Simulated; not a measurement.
# Pb2Tl2Cl2, r2SCAN: a self-consistent calculation at fixed positions

Program: an electronic-structure code (development build), plane waves with its own PAW datasets. The cell is a known structure type with other elements put in, then strained and with its atoms displaced. It was generated, and needn't be a real material.

## Input

Lengths are in Å, energies in eV and positions fractional. Keys for the starting density, mixing and convergence are left out.

```yaml
crystal:
  lattice:
    - [4.446529, -0.088315, -0.07031]
    - [-0.088315, 4.496643, 0.018807]
    - [-0.123958, 0.033156, 7.931139]
  atoms:
    - { symbol: Pb, position: [0.229546, 0.267357, 0.200991] }
    - { symbol: Pb, position: [0.744687, 0.756707, 0.782782] }
    - { symbol: Tl, position: [0.277069, 0.757753, 0.996244] }
    - { symbol: Tl, position: [0.751108, 0.258117, 0.995744] }
    - { symbol: Cl, position: [0.249731, 0.251838, 0.65199] }
    - { symbol: Cl, position: [0.737994, 0.749525, 0.346588] }
kpoints:
  mp_grid: { grid: [4, 4, 3], shift: [0.5, 0.5, 0.5] }
magnetization:
  spin_polarized: false
scf:
  occupations: { method: fermi_dirac, width: 0.0416 }
  lower_state_search: "off"
hamiltonian:
  pseudopotentials: { kind: paw }
  xc: r2scan
basis:
  ecutwfc: 500
```

## Result

- Free energy: -48924.8043 eV per cell, -8154.1341 eV per atom (its zero depends on the PAW datasets)
- Energy extrapolated to zero smearing: -48924.7884 eV per cell
- Valence electrons: 68
- k-points at the start of the run: 24
- Spin: not polarised

Electrons near each atom are the smooth valence density's integral over a sphere (radii in Å: Pb 1.40, Tl 1.40, Cl 1.28). The spheres may overlap, only waves up to 11 Å⁻¹ are summed, and the values aren't ionic charges.

| Atom | Electrons |
|---|---|
| Pb 1 | 12.12 |
| Pb 2 | 12.07 |
| Tl 3 | 11.57 |
| Tl 4 | 11.58 |
| Cl 5 | 6.15 |
| Cl 6 | 6.15 |

Long-wave Fourier components of the smooth valence density, as its integral over the cell times exp(-iG·r), in electrons:

| h k l | d, Å | Re | Im |
|---|---|---|---|
| 0 0 1 | 7.928 | 22.2 | 0.86 |
| 0 1 0 | 4.494 | -0.78 | 0.05 |
| 1 0 0 | 4.442 | -0.94 | 0.20 |
| 0 0 2 | 3.964 | -1.87 | -0.80 |
| 1 0 -1 | 3.928 | 9.29 | 0.44 |
| 0 1 1 | 3.922 | -10.4 | 0.44 |
| 0 1 -1 | 3.897 | 9.92 | -2.18 |
| 1 0 1 | 3.825 | -10.9 | -1.88 |
| 1 -1 0 | 3.223 | 8.67 | 3.37 |
| 1 1 0 | 3.099 | -8.75 | -2.29 |
| 1 -1 -1 | 3.015 | -15.3 | 1.01 |
| 1 0 -2 | 3.005 | 12.4 | 0.24 |
| 0 1 2 | 2.984 | -13.5 | -0.21 |
| 0 1 -2 | 2.962 | 14.1 | -1.44 |

This state isn't known to be the ground state.
